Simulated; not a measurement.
# Y2O4Cr2, PBEsol +U with spin-orbit coupling: a self-consistent calculation at fixed positions

Program: an electronic-structure code (development build), plane waves with its own PAW datasets. The cell is a known structure type with other elements put in, at an estimated volume. It was generated, and needn't be a real material.

## Input

Lengths are in Å, energies in eV and positions fractional. Keys for the starting density, mixing and convergence are left out.

```yaml
crystal:
  lattice:
    - [1.76403228, 3.05539032, 0.0]
    - [-1.76403228, 3.05539032, 0.0]
    - [0.0, 0.0, 11.36873089]
  atoms:
    - { symbol: "Y", position: [0.0, 0.0, 0.0] }
    - { symbol: "Y", position: [0.0, 0.0, 0.5] }
    - { symbol: O, position: [0.3333, 0.3334, 0.0905] }
    - { symbol: O, position: [0.6666, 0.6667, 0.5905] }
    - { symbol: O, position: [0.3333, 0.3334, 0.4095] }
    - { symbol: O, position: [0.6667, 0.6667, 0.9095] }
    - { symbol: Cr, position: [0.3333, 0.3334, 0.25], spin: 3, spin_axis: [-0.37356, 0.79045, 0.48543] }
    - { symbol: Cr, position: [0.6666, 0.6667, 0.75], spin: 3, spin_axis: [-0.37356, 0.79045, 0.48543] }
kpoints:
  mp_grid: { grid: [6, 6, 2], shift: [0.0, 0.0, 0.5] }
magnetization:
  noncollinear: true
  spin_orbit: true
scf:
  occupations: { method: fermi_dirac, width: 0.012 }
hamiltonian:
  pseudopotentials: { kind: paw_fr }
  xc: pbesol
  hubbard:
    projectors: all-electron-ortho-atomic
    sites: [{ species: Cr, l: d, u_eff: 3.12 }]
basis:
  ecutwfc: 420
```

## Result

- Free energy: -16538.7518 eV per cell, -2067.3440 eV per atom (its zero depends on the PAW datasets)
- Energy extrapolated to zero smearing: -16538.7512 eV per cell
- Valence electrons: 74
- k-points at the start of the run: 72
- Spin: spinor wavefunctions
- Total spin moment of the cell: about (-3.5, 7.3, 0.0) μB

Electrons near each atom are the smooth valence density's integral over a sphere (radii in Å: Y 1.40, O 0.95, Cr 1.40). The spheres may overlap, only waves up to 11 Å⁻¹ are summed, and the values aren't ionic charges. The spin moments are the program's own, under a smooth weight round each atom that overlaps its neighbours', so an atom can show some of a neighbour's spin and they needn't add up to the total.

| Atom | Electrons | Spin moment (x, y, z), μB |
|---|---|---|
| Y 1 | 9.07 | -0.01, 0.03, 0.00 |
| Y 2 | 9.07 | -0.01, 0.03, 0.00 |
| O 3 | 5.79 | -0.13, 0.27, 0.00 |
| O 4 | 5.79 | -0.13, 0.27, 0.00 |
| O 5 | 5.79 | -0.13, 0.27, 0.00 |
| O 6 | 5.79 | -0.13, 0.27, 0.00 |
| Cr 7 | 13.84 | -1.38, 2.93, -0.01 |
| Cr 8 | 13.84 | -1.38, 2.93, -0.01 |

Eigenvalues of the Hubbard occupation matrices (spin and orbital together):

- Cr 7 3d: 0.01 0.01 0.08 0.08 0.27 0.40 0.97 0.97 0.98 0.98
- Cr 8 3d: 0.01 0.01 0.08 0.08 0.27 0.40 0.97 0.97 0.98 0.98

Long-wave Fourier components of the smooth valence density, as its integral over the cell times exp(-iG·r), in electrons:

| h k l | d, Å | Re | Im |
|---|---|---|---|
| 0 0 2 | 5.684 | 2.02 | 0.00 |
| 1 0 0 | 3.055 | -7.94 | 0.00 |
| 0 1 0 | 3.055 | -7.94 | 0.01 |
| 1 1 0 | 3.055 | -7.93 | 0.00 |
| 0 1 1 | 2.951 | -24.4 | 0.01 |
| 0 1 -1 | 2.951 | 24.4 | -0.01 |
| 1 0 1 | 2.951 | -24.4 | -0.01 |
| 1 0 -1 | 2.951 | 24.4 | 0.01 |
| 1 1 1 | 2.951 | 24.4 | 0.00 |
| 1 1 -1 | 2.951 | -24.4 | 0.00 |
| 0 0 4 | 2.842 | 16.9 | 0.00 |
| 0 1 2 | 2.691 | 14.4 | 0.00 |
| 0 1 -2 | 2.691 | 14.4 | 0.00 |
| 1 0 2 | 2.691 | 14.4 | 0.00 |

This state isn't known to be the ground state.
